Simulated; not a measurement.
# Sb2Sc2F8, r2SCAN: a self-consistent calculation at fixed positions

Program: an electronic-structure code (development build), plane waves with its own PAW datasets. The cell is a known structure type with other elements put in, at an estimated volume. It was generated, and needn't be a real material.

## Input

Lengths are in Å, energies in eV and positions fractional. Keys for the starting density, mixing and convergence are left out.

```yaml
crystal:
  lattice:
    - [-3.823242, 3.823242, 3.457561]
    - [3.823242, -3.823242, 3.457561]
    - [3.823242, 3.823242, -3.457561]
  atoms:
    - { symbol: Sb, position: [0.625, 0.375, 0.25] }
    - { symbol: Sb, position: [0.375, 0.625, 0.75] }
    - { symbol: Sc, position: [0.125, 0.875, 0.25] }
    - { symbol: Sc, position: [0.875, 0.125, 0.75] }
    - { symbol: F, position: [0.8038, 0.7467, 0.4429] }
    - { symbol: F, position: [0.7467, 0.8038, 0.9429] }
    - { symbol: F, position: [0.8038, 0.3609, 0.0571] }
    - { symbol: F, position: [0.3609, 0.8038, 0.5571] }
    - { symbol: F, position: [0.1962, 0.6391, 0.9429] }
    - { symbol: F, position: [0.2533, 0.1962, 0.0571] }
    - { symbol: F, position: [0.1962, 0.2533, 0.5571] }
    - { symbol: F, position: [0.6391, 0.1962, 0.4429] }
kpoints:
  mp_grid: { grid: [4, 4, 4], shift: [0.5, 0.5, 0.5] }
magnetization:
  spin_polarized: false
scf:
  occupations: { method: fermi_dirac }
  lower_state_search: "off"
hamiltonian:
  pseudopotentials: { kind: paw }
  xc: r2scan
basis:
  ecutwfc: 500
```

## Result

- Free energy: -23755.7563 eV per cell, -1979.6464 eV per atom (its zero depends on the PAW datasets)
- Energy extrapolated to zero smearing: -23755.4969 eV per cell
- Valence electrons: 108
- k-points at the start of the run: 11
- Spin: not polarised

Electrons near each atom are the smooth valence density's integral over a sphere (radii in Å: Sb 1.40, Sc 1.40, F 0.96). The spheres may overlap, only waves up to 11 Å⁻¹ are summed, and the values aren't ionic charges.

| Atom | Electrons |
|---|---|
| Sb 1 | 13.77 |
| Sb 2 | 13.77 |
| Sc 3 | 9.27 |
| Sc 4 | 9.27 |
| F 5 | 6.79 |
| F 6 | 6.79 |
| F 7 | 6.79 |
| F 8 | 6.79 |
| F 9 | 6.79 |
| F 10 | 6.79 |
| F 11 | 6.79 |
| F 12 | 6.79 |

Long-wave Fourier components of the smooth valence density, as its integral over the cell times exp(-iG·r), in electrons:

| h k l | d, Å | Re | Im |
|---|---|---|---|
| 0 1 0 | 5.129 | -4.82 | 0.00 |
| 0 1 -1 | 5.129 | 4.82 | 0.00 |
| 1 0 0 | 5.129 | -4.82 | 0.00 |
| 1 0 -1 | 5.129 | -4.82 | 0.00 |
| 1 -1 1 | 3.823 | -41.4 | 0.00 |
| 1 -1 -1 | 3.823 | 41.4 | 0.00 |
| 0 1 1 | 3.065 | -16.3 | 0.00 |
| 0 1 -2 | 3.065 | 16.3 | 0.00 |
| 1 0 1 | 3.065 | 16.3 | 0.00 |
| 1 0 -2 | 3.065 | 16.3 | 0.00 |
| 1 -2 0 | 3.065 | 16.3 | 0.00 |
| 1 -2 1 | 3.065 | 16.3 | 0.00 |
| 2 -1 0 | 3.065 | 16.3 | 0.00 |
| 2 -1 -1 | 3.065 | -16.3 | 0.00 |

This state isn't known to be the ground state.
